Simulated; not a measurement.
# Rb4Te6, r2SCAN: a self-consistent calculation at fixed positions

Program: an electronic-structure code (development build), plane waves with its own PAW datasets. The cell is a known structure type with other elements put in, then strained and with its atoms displaced. It was generated, and needn't be a real material.

## Input

Lengths are in Å, energies in eV and positions fractional. Keys for the starting density, mixing and convergence are left out.

```yaml
crystal:
  lattice:
    - [4.180617, 5.837238, -0.180283]
    - [4.203819, -5.853543, 0.163207]
    - [0.017645, 0.249412, -8.270794]
  atoms:
    - { symbol: Rb, position: [0.600961, 0.42794, 0.328785] }
    - { symbol: Rb, position: [0.398297, 0.590509, 0.821992] }
    - { symbol: Rb, position: [0.108778, 0.906897, 0.034996] }
    - { symbol: Rb, position: [0.906627, 0.110162, 0.553151] }
    - { symbol: Te, position: [0.796669, 0.227517, 0.007411] }
    - { symbol: Te, position: [0.191804, 0.796743, 0.501591] }
    - { symbol: Te, position: [0.077166, 0.409926, 0.179863] }
    - { symbol: Te, position: [0.929352, 0.564142, 0.642682] }
    - { symbol: Te, position: [0.608099, 0.931939, 0.159317] }
    - { symbol: Te, position: [0.376858, 0.040878, 0.648652] }
kpoints:
  mp_grid: { grid: [3, 3, 2], shift: [0.5, 0.0, 0.0] }
magnetization:
  spin_polarized: false
scf:
  occupations: { method: fermi_dirac, width: 0.0221 }
  lower_state_search: "off"
hamiltonian:
  pseudopotentials: { kind: paw }
  xc: r2scan
basis:
  ecutwfc: 500
```

## Result

- Free energy: -55084.0551 eV per cell, -5508.4055 eV per atom (its zero depends on the PAW datasets)
- Energy extrapolated to zero smearing: -55084.0551 eV per cell
- Valence electrons: 132
- k-points at the start of the run: 10
- Spin: not polarised

Electrons near each atom are the smooth valence density's integral over a sphere (radii in Å: Rb 1.40, Te 1.40). The spheres may overlap, only waves up to 11 Å⁻¹ are summed, and the values aren't ionic charges.

| Atom | Electrons |
|---|---|
| Rb 1 | 7.47 |
| Rb 2 | 7.46 |
| Rb 3 | 7.46 |
| Rb 4 | 7.48 |
| Te 5 | 14.35 |
| Te 6 | 14.75 |
| Te 7 | 14.27 |
| Te 8 | 14.40 |
| Te 9 | 14.28 |
| Te 10 | 14.59 |

Long-wave Fourier components of the smooth valence density, as its integral over the cell times exp(-iG·r), in electrons:

| h k l | d, Å | Re | Im |
|---|---|---|---|
| 0 0 1 | 8.260 | -3.78 | -1.95 |
| 0 1 0 | 6.824 | 6.73 | -0.12 |
| 1 0 0 | 6.797 | 13.4 | -1.77 |
| 1 -1 0 | 5.838 | -42.4 | -0.10 |
| 1 0 1 | 5.349 | 6.69 | 17.7 |
| 0 1 -1 | 5.343 | 8.17 | -17.7 |
| 0 1 1 | 5.182 | -6.63 | -14.8 |
| 1 0 -1 | 5.153 | -13.2 | 17.0 |
| 1 -1 1 | 4.907 | 24.5 | 29.0 |
| 1 -1 -1 | 4.639 | -20.7 | 30.8 |
| 1 1 0 | 4.192 | 0.38 | -7.20 |
| 0 0 2 | 4.130 | 7.82 | -40.7 |
| 1 1 1 | 3.745 | 7.25 | 5.71 |
| 1 1 -1 | 3.732 | -3.18 | -0.03 |

This state isn't known to be the ground state.
